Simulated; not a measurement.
# LaF6Ti, LDA: a self-consistent calculation at fixed positions

Program: an electronic-structure code (development build), plane waves with its own PAW datasets. The cell is a known structure type with other elements put in, at an estimated volume. It was generated, and needn't be a real material.

## Input

Lengths are in Å, energies in eV and positions fractional. Keys for the starting density, mixing and convergence are left out.

```yaml
crystal:
  lattice:
    - [2.906961, 1.678331, 4.747046]
    - [-2.906961, 1.678331, 4.747046]
    - [-2.906961, -5.035002, 0.0]
  atoms:
    - { symbol: La, position: [0.0, 0.5, 0.5] }
    - { symbol: F, position: [0.468, 0.724, 0.234] }
    - { symbol: F, position: [0.958, 0.234, 0.724] }
    - { symbol: F, position: [0.958, 0.234, 0.234] }
    - { symbol: F, position: [0.532, 0.276, 0.766] }
    - { symbol: F, position: [0.042, 0.766, 0.766] }
    - { symbol: F, position: [0.042, 0.766, 0.276] }
    - { symbol: Ti, position: [0.0, 0.0, 0.0] }
kpoints:
  mp_grid: { grid: [5, 4, 4], shift: [0.5, 0.5, 0.5] }
magnetization:
  spin_polarized: true
  magnetic_field: 132.87
scf:
  occupations: { method: cold, width: 0.0969 }
hamiltonian:
  pseudopotentials: { kind: paw }
  xc: lda
basis:
  ecutwfc: 420
```

## Result

- Free energy: -13300.4817 eV per cell, -1662.5602 eV per atom (its zero depends on the PAW datasets)
- Energy extrapolated to zero smearing: -13300.4816 eV per cell
- Valence electrons: 65
- k-points at the start of the run: 40
- Spin: collinear
- Total spin moment of the cell: about 1.0 μB

Electrons near each atom are the smooth valence density's integral over a sphere (radii in Å: La 1.40, F 0.96, Ti 1.40). The spheres may overlap, only waves up to 11 Å⁻¹ are summed, and the values aren't ionic charges. The spin moments are the program's own, from other spheres that don't overlap.

| Atom | Electrons | Spin moment, μB |
|---|---|---|
| La 1 | 8.51 | 0.01 |
| F 2 | 6.75 | 0.00 |
| F 3 | 6.75 | 0.00 |
| F 4 | 6.75 | 0.00 |
| F 5 | 6.75 | 0.00 |
| F 6 | 6.75 | 0.00 |
| F 7 | 6.75 | 0.00 |
| Ti 8 | 11.88 | 0.65 |

Long-wave Fourier components of the smooth valence density, as its integral over the cell times exp(-iG·r), in electrons:

| h k l | d, Å | Re | Im |
|---|---|---|---|
| 0 1 0 | 4.747 | 2.83 | 0.00 |
| 1 0 -1 | 4.747 | 2.83 | 0.00 |
| 0 0 1 | 4.747 | 2.83 | 0.00 |
| 1 1 0 | 4.747 | 16.2 | 0.00 |
| 0 1 1 | 4.111 | 26.6 | 0.00 |
| 1 0 0 | 4.111 | 26.6 | 0.00 |
| 1 1 -1 | 4.111 | 26.6 | 0.00 |
| 0 1 -1 | 2.907 | 0.24 | 0.00 |
| 1 0 -2 | 2.907 | 0.24 | 0.00 |
| 1 -1 -1 | 2.907 | 0.24 | 0.00 |
| 1 1 1 | 2.907 | 0.86 | 0.00 |
| 1 2 0 | 2.907 | 0.86 | 0.00 |
| 2 1 -1 | 2.907 | 0.86 | 0.00 |
| 1 -1 0 | 2.479 | -0.14 | 0.00 |

This state isn't known to be the ground state.
